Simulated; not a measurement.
# PdRb2Sb6, PBE: a self-consistent calculation at fixed positions

Program: an electronic-structure code (development build), plane waves with its own PAW datasets. The cell is a known structure type with other elements put in, at an estimated volume. It was generated, and needn't be a real material.

## Input

Lengths are in Å, energies in eV and positions fractional. Keys for the starting density, mixing and convergence are left out.

```yaml
crystal:
  lattice:
    - [0.0, 5.008897, 5.008897]
    - [5.008897, 0.0, 5.008897]
    - [5.008897, 5.008897, 0.0]
  atoms:
    - { symbol: Pd, position: [0.0, 0.0, 0.0] }
    - { symbol: Rb, position: [0.25, 0.25, 0.25] }
    - { symbol: Rb, position: [0.75, 0.75, 0.75] }
    - { symbol: Sb, position: [0.75, 0.25, 0.25] }
    - { symbol: Sb, position: [0.25, 0.75, 0.25] }
    - { symbol: Sb, position: [0.25, 0.75, 0.75] }
    - { symbol: Sb, position: [0.75, 0.25, 0.75] }
    - { symbol: Sb, position: [0.25, 0.25, 0.75] }
    - { symbol: Sb, position: [0.75, 0.75, 0.25] }
kpoints:
  mp_grid: { grid: [3, 3, 3], shift: [0.0, 0.0, 0.0] }
magnetization:
  spin_polarized: false
scf:
  occupations: { method: fermi_dirac, width: 0.0219 }
  lower_state_search: "off"
hamiltonian:
  pseudopotentials: { kind: paw }
  xc: pbe
basis:
  ecutwfc: 420
```

## Result

- Free energy: -52413.1618 eV per cell, -5823.6846 eV per atom (its zero depends on the PAW datasets)
- Energy extrapolated to zero smearing: -52413.1556 eV per cell
- Valence electrons: 126
- k-points at the start of the run: 4
- Spin: not polarised

Electrons near each atom are the smooth valence density's integral over a sphere (radii in Å: Pd 1.40, Rb 1.40, Sb 1.40). The spheres may overlap, only waves up to 11 Å⁻¹ are summed, and the values aren't ionic charges.

| Atom | Electrons |
|---|---|
| Pd 1 | 17.96 |
| Rb 2 | 7.55 |
| Rb 3 | 7.55 |
| Sb 4 | 13.05 |
| Sb 5 | 13.05 |
| Sb 6 | 13.05 |
| Sb 7 | 13.05 |
| Sb 8 | 13.05 |
| Sb 9 | 13.05 |

Long-wave Fourier components of the smooth valence density, as its integral over the cell times exp(-iG·r), in electrons:

| h k l | d, Å | Re | Im |
|---|---|---|---|
| 0 0 1 | 5.784 | 15.8 | 0.00 |
| 0 1 0 | 5.784 | 15.8 | 0.00 |
| 1 0 0 | 5.784 | 15.8 | 0.00 |
| 1 1 1 | 5.784 | 15.8 | 0.00 |
| 0 1 1 | 5.009 | 26.2 | 0.00 |
| 1 0 1 | 5.009 | 26.2 | 0.00 |
| 1 1 0 | 5.009 | 26.2 | 0.00 |
| 0 1 -1 | 3.542 | 2.95 | 0.00 |
| 1 0 -1 | 3.542 | 2.95 | 0.00 |
| 1 1 2 | 3.542 | 2.95 | 0.00 |
| 1 2 1 | 3.542 | 2.95 | 0.00 |
| 1 -1 0 | 3.542 | 2.95 | 0.00 |
| 2 1 1 | 3.542 | 2.95 | 0.00 |
| 0 1 2 | 3.021 | 11.8 | 0.00 |

This state isn't known to be the ground state.
